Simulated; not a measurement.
# Ga4Ca, PBE with spin-orbit coupling: a self-consistent calculation at fixed positions

Program: an electronic-structure code (development build), plane waves with its own PAW datasets. The cell is a known structure type with other elements put in, at an estimated volume. It was generated, and needn't be a real material.

## Input

Lengths are in Å, energies in eV and positions fractional. Keys for the starting density, mixing and convergence are left out.

```yaml
crystal:
  lattice:
    - [0.0, 4.35525, 0.0]
    - [4.35525, 0.0, 0.0]
    - [2.177625, 2.177625, -5.770216]
  atoms:
    - { symbol: Ga, position: [0.381, 0.381, 0.238] }
    - { symbol: Ga, position: [0.619, 0.619, 0.762] }
    - { symbol: Ca, position: [0.0, 0.0, 0.0] }
    - { symbol: Ga, position: [0.75, 0.25, 0.5] }
    - { symbol: Ga, position: [0.25, 0.75, 0.5] }
kpoints:
  mp_grid: { grid: [5, 5, 3], shift: [0.0, 0.0, 0.5] }
magnetization:
  noncollinear: true
  spin_orbit: true
scf:
  occupations: { method: cold, width: 0.0636 }
hamiltonian:
  pseudopotentials: { kind: paw_fr }
  xc: pbe
basis:
  ecutwfc: 420
```

## Result

- Free energy: -16950.9815 eV per cell, -3390.1963 eV per atom (its zero depends on the PAW datasets)
- Energy extrapolated to zero smearing: -16950.9811 eV per cell
- Valence electrons: 62
- k-points at the start of the run: 24
- Spin: spinor wavefunctions, with every site's spin moment under 0.01 μB

Electrons near each atom are the smooth valence density's integral over a sphere (radii in Å: Ga 1.40, Ca 1.40). The spheres may overlap, only waves up to 11 Å⁻¹ are summed, and the values aren't ionic charges.

| Atom | Electrons |
|---|---|
| Ga 1 | 12.06 |
| Ga 2 | 12.06 |
| Ca 3 | 8.34 |
| Ga 4 | 12.02 |
| Ga 5 | 12.02 |

Long-wave Fourier components of the smooth valence density, as its integral over the cell times exp(-iG·r), in electrons:

| h k l | d, Å | Re | Im |
|---|---|---|---|
| 0 0 1 | 5.770 | -13.3 | 0.00 |
| 0 1 0 | 4.075 | -8.50 | 0.00 |
| 0 1 1 | 4.075 | -8.51 | 0.00 |
| 1 0 0 | 4.075 | -8.50 | 0.00 |
| 1 0 1 | 4.075 | -8.51 | 0.00 |
| 1 1 1 | 3.080 | 5.60 | 0.00 |
| 1 -1 0 | 3.080 | 5.60 | 0.00 |
| 0 0 2 | 2.885 | 5.49 | 0.00 |
| 0 1 2 | 2.883 | 16.5 | 0.00 |
| 0 1 -1 | 2.883 | 16.5 | 0.00 |
| 1 0 2 | 2.883 | 16.5 | 0.00 |
| 1 0 -1 | 2.883 | 16.5 | 0.00 |
| 1 1 0 | 2.717 | 23.5 | 0.00 |
| 1 1 2 | 2.717 | 23.5 | 0.00 |

This state isn't known to be the ground state.
